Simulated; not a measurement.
# Pd3LuB, r2SCAN: a self-consistent calculation at fixed positions

Program: an electronic-structure code (development build), plane waves with its own PAW datasets. The cell matches entry 1511229 of the Crystallography Open Database, at 1.000 times its volume per atom.

## Input

Lengths are in Å, energies in eV and positions fractional. Keys for the starting density, mixing and convergence are left out.

```yaml
crystal:
  lattice:
    - [4.089554, 0.0, 0.0]
    - [0.0, 4.089554, 0.0]
    - [0.0, 0.0, 4.089554]
  atoms:
    - { symbol: Pd, position: [0.0, 0.5, 0.5] }
    - { symbol: Pd, position: [0.5, 0.0, 0.5] }
    - { symbol: Pd, position: [0.5, 0.5, 0.0] }
    - { symbol: Lu, position: [0.0, 0.0, 0.0] }
    - { symbol: B, position: [0.5, 0.5, 0.5] }
kpoints:
  mp_grid: { grid: [5, 5, 5], shift: [0.0, 0.0, 0.0] }
magnetization:
  spin_polarized: false
scf:
  occupations: { method: fermi_dirac, width: 0.0999 }
  lower_state_search: "off"
hamiltonian:
  pseudopotentials: { kind: paw }
  xc: r2scan
basis:
  ecutwfc: 500
```

## Result

- Free energy: -35860.0850 eV per cell, -7172.0170 eV per atom (its zero depends on the PAW datasets)
- Energy extrapolated to zero smearing: -35860.0408 eV per cell
- Valence electrons: 82
- k-points at the start of the run: 10
- Spin: not polarised

Electrons near each atom are the smooth valence density's integral over a sphere (radii in Å: Pd 1.40, Lu 1.40, B 1.15). The spheres may overlap, only waves up to 11 Å⁻¹ are summed, and the values aren't ionic charges.

| Atom | Electrons |
|---|---|
| Pd 1 | 17.80 |
| Pd 2 | 17.80 |
| Pd 3 | 17.80 |
| Lu 4 | 22.96 |
| B 5 | 3.58 |

Long-wave Fourier components of the smooth valence density, as its integral over the cell times exp(-iG·r), in electrons:

| h k l | d, Å | Re | Im |
|---|---|---|---|
| 0 0 1 | 4.090 | 3.85 | 0.00 |
| 0 1 0 | 4.090 | 3.85 | 0.00 |
| 1 0 0 | 4.090 | 3.85 | 0.00 |
| 0 1 1 | 2.892 | 6.72 | 0.00 |
| 0 1 -1 | 2.892 | 6.72 | 0.00 |
| 1 0 1 | 2.892 | 6.72 | 0.00 |
| 1 0 -1 | 2.892 | 6.72 | 0.00 |
| 1 1 0 | 2.892 | 6.72 | 0.00 |
| 1 -1 0 | 2.892 | 6.72 | 0.00 |
| 1 1 1 | 2.361 | 41.4 | 0.00 |
| 1 1 -1 | 2.361 | 41.4 | 0.00 |
| 1 -1 1 | 2.361 | 41.4 | 0.00 |
| 1 -1 -1 | 2.361 | 41.4 | 0.00 |
| 0 0 2 | 2.045 | 36.2 | 0.00 |

This state isn't known to be the ground state.
